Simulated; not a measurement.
# MgCePrMn2Si2, PBE: a self-consistent calculation at fixed positions

Program: an electronic-structure code (development build), plane waves with its own PAW datasets. The cell is a stack of two films. It was generated, and needn't be a real material.

## Input

Lengths are in Å, energies in eV and positions fractional. Keys for the starting density, mixing and convergence are left out.

```yaml
crystal:
  lattice:
    - [4.865611, 0.060284, 0.011105]
    - [0.050074, 4.059862, 0.007276]
    - [0.019574, 0.015439, 8.446808]
  atoms:
    - { symbol: Mg, position: [0.51709, 0.834465, 0.198535] }
    - { symbol: Ce, position: [0.02823, 0.373961, 0.203003] }
    - { symbol: Pr, position: [0.689917, 0.297424, 0.630585] }
    - { symbol: Mn, position: [0.659134, 0.824133, 0.892316] }
    - { symbol: Mn, position: [0.208078, 0.324051, 0.874764] }
    - { symbol: Si, position: [0.213541, 0.80561, 0.739498] }
    - { symbol: Si, position: [0.191572, 0.824953, 0.494362] }
kpoints:
  mp_grid: { grid: [4, 5, 2], shift: [0.5, 0.5, 0.0] }
magnetization:
  spin_polarized: false
scf:
  occupations: { method: fermi_dirac, width: 0.0138 }
  lower_state_search: "off"
hamiltonian:
  pseudopotentials: { kind: paw }
  xc: pbe
basis:
  ecutwfc: 420
```

## Result

- Free energy: -24499.1157 eV per cell, -3499.8737 eV per atom (its zero depends on the PAW datasets)
- Energy extrapolated to zero smearing: -24499.1072 eV per cell
- Valence electrons: 73
- k-points at the start of the run: 20
- Spin: not polarised

Electrons near each atom are the smooth valence density's integral over a sphere (radii in Å: Mg 1.40, Ce 1.40, Pr 1.40, Mn 1.40, Si 1.40). The spheres may overlap, only waves up to 11 Å⁻¹ are summed, and the values aren't ionic charges.

| Atom | Electrons |
|---|---|
| Mg 1 | 8.98 |
| Ce 2 | 9.32 |
| Pr 3 | 10.38 |
| Mn 4 | 14.15 |
| Mn 5 | 14.44 |
| Si 6 | 3.81 |
| Si 7 | 3.38 |

Long-wave Fourier components of the smooth valence density, as its integral over the cell times exp(-iG·r), in electrons:

| h k l | d, Å | Re | Im |
|---|---|---|---|
| 0 0 1 | 8.447 | 15.7 | 11.8 |
| 1 0 0 | 4.864 | -6.02 | 1.46 |
| 1 0 1 | 4.224 | -4.25 | -6.01 |
| 0 0 2 | 4.223 | -10.3 | 7.24 |
| 1 0 -1 | 4.207 | -0.27 | -0.66 |
| 0 1 0 | 4.059 | -1.45 | -1.76 |
| 0 1 1 | 3.663 | 7.49 | 3.51 |
| 0 1 -1 | 3.653 | -5.57 | 5.59 |
| 1 0 2 | 3.196 | 7.89 | 2.63 |
| 1 0 -2 | 3.182 | -6.29 | 0.76 |
| 1 1 0 | 3.155 | -21.1 | -7.34 |
| 1 -1 0 | 3.079 | 1.41 | 21.5 |
| 1 1 1 | 2.961 | -31.0 | -3.26 |
| 1 1 -1 | 2.950 | -13.5 | -0.96 |

This state isn't known to be the ground state.
